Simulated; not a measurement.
# ScZn3B2, r2SCAN: a self-consistent calculation at fixed positions

Program: an electronic-structure code (development build), plane waves with its own PAW datasets. The cell is a known structure type with other elements put in, at an estimated volume, with no exact symmetry. It was generated, and needn't be a real material.

## Input

Lengths are in Å, energies in eV and positions fractional. Keys for the starting density, mixing and convergence are left out.

```yaml
crystal:
  lattice:
    - [5.42534301, 0.04455434, -0.00682069]
    - [-2.67408689, 4.76416211, -0.02489566]
    - [-0.00383457, -0.01837448, 3.03415384]
  atoms:
    - { symbol: Sc, position: [0.986137, 0.974842, 0.991748] }
    - { symbol: Zn, position: [0.491878, 0.98202, 0.483148] }
    - { symbol: Zn, position: [0.502697, 0.496607, 0.492799] }
    - { symbol: Zn, position: [0.014547, 0.494348, 0.477879] }
    - { symbol: B, position: [0.334893, 0.657994, 0.018862] }
    - { symbol: B, position: [0.681513, 0.345412, 0.011793] }
kpoints:
  mp_grid: { grid: [4, 4, 6], shift: [0.5, 0.5, 0.0] }
magnetization:
  spin_polarized: false
scf:
  occupations: { method: gaussian, width: 0.0719 }
  lower_state_search: "off"
hamiltonian:
  pseudopotentials: { kind: paw }
  xc: r2scan
basis:
  ecutwfc: 500
```

## Result

- Free energy: -12428.3727 eV per cell, -2071.3954 eV per atom (its zero depends on the PAW datasets)
- Energy extrapolated to zero smearing: -12428.3698 eV per cell
- Valence electrons: 53
- k-points at the start of the run: 48
- Spin: not polarised

Electrons near each atom are the smooth valence density's integral over a sphere (radii in Å: Sc 1.40, Zn 1.40, B 1.15). The spheres may overlap, only waves up to 11 Å⁻¹ are summed, and the values aren't ionic charges.

| Atom | Electrons |
|---|---|
| Sc 1 | 9.47 |
| Zn 2 | 11.68 |
| Zn 3 | 11.81 |
| Zn 4 | 11.80 |
| B 5 | 2.84 |
| B 6 | 2.72 |

Long-wave Fourier components of the smooth valence density, as its integral over the cell times exp(-iG·r), in electrons:

| h k l | d, Å | Re | Im |
|---|---|---|---|
| 0 1 0 | 4.786 | -4.35 | 1.96 |
| 1 0 0 | 4.753 | -3.86 | -0.43 |
| 1 -1 0 | 4.687 | -3.79 | 1.03 |
| 0 0 1 | 3.034 | -16.3 | -2.45 |
| 1 1 0 | 2.770 | 0.10 | 0.45 |
| 1 -2 0 | 2.731 | -0.02 | -0.81 |
| 2 -1 0 | 2.712 | 0.27 | 1.97 |
| 0 1 -1 | 2.576 | 11.8 | -0.55 |
| 1 0 -1 | 2.567 | 12.3 | 1.00 |
| 1 -1 1 | 2.551 | 12.0 | 0.43 |
| 0 1 1 | 2.549 | 11.8 | 1.44 |
| 1 0 1 | 2.548 | 11.8 | 1.94 |
| 1 -1 -1 | 2.542 | 11.5 | -3.36 |
| 0 2 0 | 2.393 | 25.9 | 4.07 |

This state isn't known to be the ground state.
